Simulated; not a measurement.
# Yb2Ge4Al4, PBE: a self-consistent calculation at fixed positions

Program: an electronic-structure code (development build), plane waves with its own PAW datasets. The cell matches entry 8101261 of the Crystallography Open Database, at 1.034 times its volume per atom.

## Input

Lengths are in Å, energies in eV and positions fractional. Keys for the starting density, mixing and convergence are left out.

```yaml
crystal:
  lattice:
    - [8.45026609, 0.0, 0.0]
    - [-2.11256652, 3.65906895, 0.0]
    - [0.0, 0.0, 7.13305263]
  atoms:
    - { symbol: Yb, position: [0.0, 0.0, 0.0] }
    - { symbol: Yb, position: [0.5, 0.0, 0.0] }
    - { symbol: Ge, position: [0.16665, 0.6667, 0.74154] }
    - { symbol: Ge, position: [0.66665, 0.6667, 0.74154] }
    - { symbol: Ge, position: [0.33335, 0.3333, 0.25846] }
    - { symbol: Ge, position: [0.83335, 0.3333, 0.25846] }
    - { symbol: Al, position: [0.16665, 0.6667, 0.368] }
    - { symbol: Al, position: [0.66665, 0.6667, 0.368] }
    - { symbol: Al, position: [0.33335, 0.3333, 0.632] }
    - { symbol: Al, position: [0.83335, 0.3333, 0.632] }
kpoints:
  mp_grid: { grid: [3, 5, 3], shift: [0.5, 0.5, 0.5] }
magnetization:
  spin_polarized: true
scf:
  occupations: { method: fermi_dirac }
hamiltonian:
  pseudopotentials: { kind: paw }
  xc: pbe
basis:
  ecutwfc: 420
```

## Result

- Free energy: -46923.9691 eV per cell, -4692.3969 eV per atom (its zero depends on the PAW datasets)
- Energy extrapolated to zero smearing: -46923.8836 eV per cell
- Valence electrons: 116
- k-points at the start of the run: 23
- Spin: collinear, with every site's spin moment under 0.01 μB

Electrons near each atom are the smooth valence density's integral over a sphere (radii in Å: Yb 1.40, Ge 1.40, Al 1.40). The spheres may overlap, only waves up to 11 Å⁻¹ are summed, and the values aren't ionic charges.

| Atom | Electrons |
|---|---|
| Yb 1 | 22.05 |
| Yb 2 | 22.05 |
| Ge 3 | 13.20 |
| Ge 4 | 13.20 |
| Ge 5 | 13.20 |
| Ge 6 | 13.20 |
| Al 7 | 2.08 |
| Al 8 | 2.08 |
| Al 9 | 2.08 |
| Al 10 | 2.08 |

Long-wave Fourier components of the smooth valence density, as its integral over the cell times exp(-iG·r), in electrons:

| h k l | d, Å | Re | Im |
|---|---|---|---|
| 0 0 1 | 7.133 | 35.3 | 0.00 |
| 2 0 0 | 3.659 | 13.0 | 0.00 |
| 2 -1 0 | 3.659 | 12.9 | 0.00 |
| 0 1 0 | 3.659 | 12.9 | 0.00 |
| 0 0 2 | 3.567 | -6.77 | 0.00 |
| 2 0 1 | 3.256 | 69.9 | 0.00 |
| 2 0 -1 | 3.256 | 2.82 | 0.00 |
| 2 -1 1 | 3.256 | 2.84 | 0.00 |
| 2 -1 -1 | 3.256 | 69.9 | 0.00 |
| 0 1 1 | 3.256 | 2.82 | 0.00 |
| 0 1 -1 | 3.256 | 69.9 | 0.00 |
| 2 0 2 | 2.554 | 44.4 | 0.00 |
| 2 0 -2 | 2.554 | 49.8 | 0.00 |
| 2 -1 2 | 2.554 | 49.8 | 0.00 |

This state isn't known to be the ground state.
